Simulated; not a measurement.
# Yb2P2S6Cl6Br2SbI3, a composed functional: a self-consistent calculation at fixed positions

Program: an electronic-structure code (development build), plane waves with its own PAW datasets. The cell is a stack of two films. It was generated, and needn't be a real material.

## Input

Lengths are in Å, energies in eV and positions fractional. Keys for the starting density, mixing and convergence are left out.

```yaml
crystal:
  lattice:
    - [7.384999, 0.0859, 0.147732]
    - [-0.151852, -7.286937, -0.121547]
    - [0.265008, 0.224417, 13.685946]
  atoms:
    - { symbol: Yb, position: [0.124385, 0.70407, 0.263549] }
    - { symbol: Yb, position: [0.881781, 0.985115, 0.093935] }
    - { symbol: P, position: [0.626287, 0.535423, 0.195084] }
    - { symbol: P, position: [0.380807, 0.167904, 0.146711] }
    - { symbol: S, position: [0.614984, 0.216966, 0.256053] }
    - { symbol: S, position: [0.381695, 0.457483, 0.103031] }
    - { symbol: S, position: [0.51642, 0.713097, 0.305141] }
    - { symbol: S, position: [0.483554, 0.965481, 0.041565] }
    - { symbol: S, position: [0.867231, 0.61705, 0.140786] }
    - { symbol: S, position: [0.132189, 0.087163, 0.217122] }
    - { symbol: Cl, position: [0.981223, 0.038288, 0.679787] }
    - { symbol: Cl, position: [0.057037, 0.598516, 0.422275] }
    - { symbol: Cl, position: [0.043809, 0.597332, 0.751055] }
    - { symbol: Cl, position: [0.085205, 0.191167, 0.929151] }
    - { symbol: Br, position: [0.427352, 0.571662, 0.547348] }
    - { symbol: Br, position: [0.621603, 0.098281, 0.558103] }
    - { symbol: Sb, position: [0.060021, 0.894295, 0.836455] }
    - { symbol: I, position: [0.681233, 0.556295, 0.634912] }
    - { symbol: I, position: [0.320881, 0.063059, 0.450475] }
    - { symbol: I, position: [0.562036, 0.391172, 0.83356] }
    - { symbol: Cl, position: [0.762634, 0.880759, 0.898421] }
    - { symbol: Cl, position: [0.366927, 0.88557, 0.794794] }
kpoints:
  mp_grid: { grid: [3, 3, 2], shift: [0.5, 0.0, 0.5] }
magnetization:
  spin_polarized: false
scf:
  occupations: { method: gaussian, width: 0.0211 }
  lower_state_search: "off"
hamiltonian:
  pseudopotentials: { kind: paw }
  xc: { exchange: rpbe, correlation: vwn5 }
basis:
  ecutwfc: 420
```

## Result

- Free energy: -76445.5297 eV per cell, -3474.7968 eV per atom (its zero depends on the PAW datasets)
- Energy extrapolated to zero smearing: -76445.5268 eV per cell
- Valence electrons: 216
- k-points at the start of the run: 9
- Spin: not polarised

Electrons near each atom are the smooth valence density's integral over a sphere (radii in Å: Yb 1.40, P 1.39, S 1.32, Cl 1.28, Br 1.40, Sb 1.40, I 1.40). The spheres may overlap, only waves up to 11 Å⁻¹ are summed, and the values aren't ionic charges.

| Atom | Electrons |
|---|---|
| Yb 1 | 22.12 |
| Yb 2 | 21.99 |
| P 3 | 4.96 |
| P 4 | 4.83 |
| S 5 | 5.17 |
| S 6 | 5.32 |
| S 7 | 5.34 |
| S 8 | 5.28 |
| S 9 | 5.63 |
| S 10 | 5.49 |
| Cl 11 | 6.18 |
| Cl 12 | 6.30 |
| Cl 13 | 6.25 |
| Cl 14 | 6.25 |
| Br 15 | 6.20 |
| Br 16 | 5.91 |
| Sb 17 | 13.17 |
| I 18 | 15.08 |
| I 19 | 14.98 |
| I 20 | 14.99 |
| Cl 21 | 6.33 |
| Cl 22 | 6.29 |

Long-wave Fourier components of the smooth valence density, as its integral over the cell times exp(-iG·r), in electrons:

| h k l | d, Å | Re | Im |
|---|---|---|---|
| 0 0 1 | 13.673 | 15.7 | -8.95 |
| 1 0 0 | 7.378 | 9.97 | -2.93 |
| 0 1 0 | 7.282 | 19.5 | 26.2 |
| 0 0 2 | 6.836 | -26.4 | -7.52 |
| 1 0 1 | 6.600 | 1.50 | 3.01 |
| 0 1 -1 | 6.515 | 11.7 | 5.79 |
| 1 0 -1 | 6.391 | 39.8 | 29.5 |
| 0 1 1 | 6.343 | 33.6 | -11.2 |
| 1 -1 0 | 5.266 | 21.0 | -40.6 |
| 1 0 2 | 5.114 | 17.6 | 6.55 |
| 1 1 0 | 5.103 | 32.9 | 19.2 |
| 0 1 -2 | 5.066 | 26.8 | -27.4 |
| 1 -1 1 | 5.000 | 34.2 | 36.7 |
| 1 0 -2 | 4.921 | -49.8 | 9.47 |

This state isn't known to be the ground state.
